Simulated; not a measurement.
# Cu2Be2O6, RPBE +U: a self-consistent calculation at fixed positions

Program: an electronic-structure code (development build), plane waves with its own PAW datasets. The cell is a known structure type with other elements put in, at an estimated volume. It was generated, and needn't be a real material.

## Input

Lengths are in Å, energies in eV and positions fractional. Keys for the starting density, mixing and convergence are left out.

```yaml
crystal:
  lattice:
    - [4.73935016, 0.0, 0.0]
    - [-2.36967508, 4.10440059, 0.0]
    - [0.0, -2.73626408, 5.0706415]
  atoms:
    - { symbol: Cu, position: [0.0, 0.0, 0.0] }
    - { symbol: Cu, position: [0.5, 0.0, 0.5] }
    - { symbol: Be, position: [0.25, 0.5, 0.75] }
    - { symbol: Be, position: [0.75, 0.5, 0.25] }
    - { symbol: O, position: [0.5266, 0.5, 0.75] }
    - { symbol: O, position: [0.25, 0.7766, 0.75] }
    - { symbol: O, position: [0.9734, 0.2234, 0.75] }
    - { symbol: O, position: [0.4734, 0.5, 0.25] }
    - { symbol: O, position: [0.75, 0.2234, 0.25] }
    - { symbol: O, position: [0.0266, 0.7766, 0.25] }
  symmetry: { detect: false, time_reversal: true }
kpoints:
  mp_grid: { grid: [5, 5, 4], shift: [0.0, 0.5, 0.0] }
magnetization:
  spin_polarized: true
scf:
  occupations: { method: fermi_dirac }
  lower_state_search: "off"
hamiltonian:
  pseudopotentials: { kind: paw }
  xc: rpbe
  hubbard:
    projectors: all-electron-ortho-atomic
    sites: [{ species: Cu, l: d, u_eff: 5.73 }]
basis:
  ecutwfc: 420
```

## Result

- Free energy: -16847.9977 eV per cell, -1684.7998 eV per atom (its zero depends on the PAW datasets)
- Energy extrapolated to zero smearing: -16847.9164 eV per cell
- Valence electrons: 78
- k-points at the start of the run: 51
- Spin: collinear
- Total spin moment of the cell: about -5.8 μB

Electrons near each atom are the smooth valence density's integral over a sphere (radii in Å: Cu 1.40, Be 1.31, O 0.95). The spheres may overlap, only waves up to 11 Å⁻¹ are summed, and the values aren't ionic charges. The spin moments are the program's own, from other spheres that don't overlap.

| Atom | Electrons | Spin moment, μB |
|---|---|---|
| Cu 1 | 18.41 | -0.71 |
| Cu 2 | 18.41 | -0.71 |
| Be 3 | 8.40 | -0.01 |
| Be 4 | 8.40 | -0.01 |
| O 5 | 5.67 | -0.46 |
| O 6 | 5.67 | -0.46 |
| O 7 | 5.67 | -0.46 |
| O 8 | 5.67 | -0.46 |
| O 9 | 5.67 | -0.46 |
| O 10 | 5.67 | -0.46 |

Long-wave Fourier components of the smooth valence density, as its integral over the cell times exp(-iG·r), in electrons:

| h k l | d, Å | Re | Im |
|---|---|---|---|
| 0 1 0 | 3.612 | 22.7 | 0.00 |
| 1 0 -1 | 3.612 | 22.7 | 0.00 |
| 1 -1 1 | 3.612 | 22.7 | 0.00 |
| 1 0 1 | 2.790 | 34.6 | 0.00 |
| 1 -1 -1 | 2.790 | 34.6 | 0.00 |
| 0 1 -2 | 2.790 | 34.6 | 0.00 |
| 0 0 2 | 2.535 | 2.13 | 0.00 |
| 1 1 -1 | 2.370 | 16.8 | 0.00 |
| 1 -2 1 | 2.370 | 16.8 | 0.00 |
| 2 -1 0 | 2.370 | 16.8 | 0.00 |
| 1 1 0 | 2.147 | 15.1 | 0.00 |
| 1 -2 0 | 2.147 | -15.1 | 0.00 |
| 1 1 -2 | 2.147 | -15.1 | 0.00 |
| 1 -2 2 | 2.147 | 15.1 | 0.00 |

This state isn't known to be the ground state.
